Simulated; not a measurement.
# YbGe6Fe6, r2SCAN: a self-consistent calculation at fixed positions

Program: an electronic-structure code (development build), plane waves with its own PAW datasets. The cell is a known structure type with other elements put in, at an estimated volume. It was generated, and needn't be a real material.

## Input

Lengths are in Å, energies in eV and positions fractional. Keys for the starting density, mixing and convergence are left out.

```yaml
crystal:
  lattice:
    - [5.081897, 0.0, 0.0]
    - [-2.540948, 4.401054, 0.0]
    - [0.0, 0.0, 8.10565]
  atoms:
    - { symbol: Yb, position: [0.0, 0.0, 0.0] }
    - { symbol: Ge, position: [0.3333, 0.6667, 0.5] }
    - { symbol: Ge, position: [0.6666, 0.3333, 0.5] }
    - { symbol: Ge, position: [0.3333, 0.6667, 0.0] }
    - { symbol: Ge, position: [0.6666, 0.3333, 0.0] }
    - { symbol: Ge, position: [0.0, 0.0, 0.341] }
    - { symbol: Ge, position: [0.0, 0.0, 0.659] }
    - { symbol: Fe, position: [0.5, 0.0, 0.248] }
    - { symbol: Fe, position: [0.5, 0.5, 0.248] }
    - { symbol: Fe, position: [0.0, 0.5, 0.248] }
    - { symbol: Fe, position: [0.0, 0.5, 0.752] }
    - { symbol: Fe, position: [0.5, 0.5, 0.752] }
    - { symbol: Fe, position: [0.5, 0.0, 0.752] }
kpoints:
  mp_grid: { grid: [4, 4, 3], shift: [0.0, 0.0, 0.0] }
magnetization:
  spin_polarized: false
scf:
  occupations: { method: fermi_dirac }
  lower_state_search: standard
hamiltonian:
  pseudopotentials: { kind: paw }
  xc: r2scan
basis:
  ecutwfc: 500
```

## Result

- Free energy: -66536.9443 eV per cell, -5118.2265 eV per atom (its zero depends on the PAW datasets)
- Energy extrapolated to zero smearing: -66536.5640 eV per cell
- Valence electrons: 204
- k-points at the start of the run: 14
- Spin: not polarised

Electrons near each atom are the smooth valence density's integral over a sphere (radii in Å: Yb 1.40, Ge 1.40, Fe 1.40). The spheres may overlap, only waves up to 11 Å⁻¹ are summed, and the values aren't ionic charges.

| Atom | Electrons |
|---|---|
| Yb 1 | 22.20 |
| Ge 2 | 13.19 |
| Ge 3 | 13.19 |
| Ge 4 | 13.33 |
| Ge 5 | 13.33 |
| Ge 6 | 13.09 |
| Ge 7 | 13.09 |
| Fe 8 | 16.07 |
| Fe 9 | 16.07 |
| Fe 10 | 16.07 |
| Fe 11 | 16.07 |
| Fe 12 | 16.07 |
| Fe 13 | 16.07 |

Long-wave Fourier components of the smooth valence density, as its integral over the cell times exp(-iG·r), in electrons:

| h k l | d, Å | Re | Im |
|---|---|---|---|
| 0 0 1 | 8.106 | 9.45 | 0.00 |
| 0 1 0 | 4.401 | -7.43 | 0.00 |
| 1 0 0 | 4.401 | -7.44 | -0.01 |
| 1 -1 0 | 4.401 | -7.44 | -0.01 |
| 0 0 2 | 4.053 | -24.8 | 0.00 |
| 0 1 1 | 3.868 | 6.48 | 0.00 |
| 0 1 -1 | 3.868 | 6.48 | 0.00 |
| 1 0 1 | 3.868 | 6.48 | 0.00 |
| 1 0 -1 | 3.868 | 6.48 | 0.00 |
| 1 -1 1 | 3.868 | 6.48 | 0.00 |
| 1 -1 -1 | 3.868 | 6.48 | 0.00 |
| 0 1 2 | 2.981 | 12.0 | 0.00 |
| 0 1 -2 | 2.981 | 12.0 | 0.00 |
| 1 0 2 | 2.981 | 12.0 | -0.01 |

This state isn't known to be the ground state.
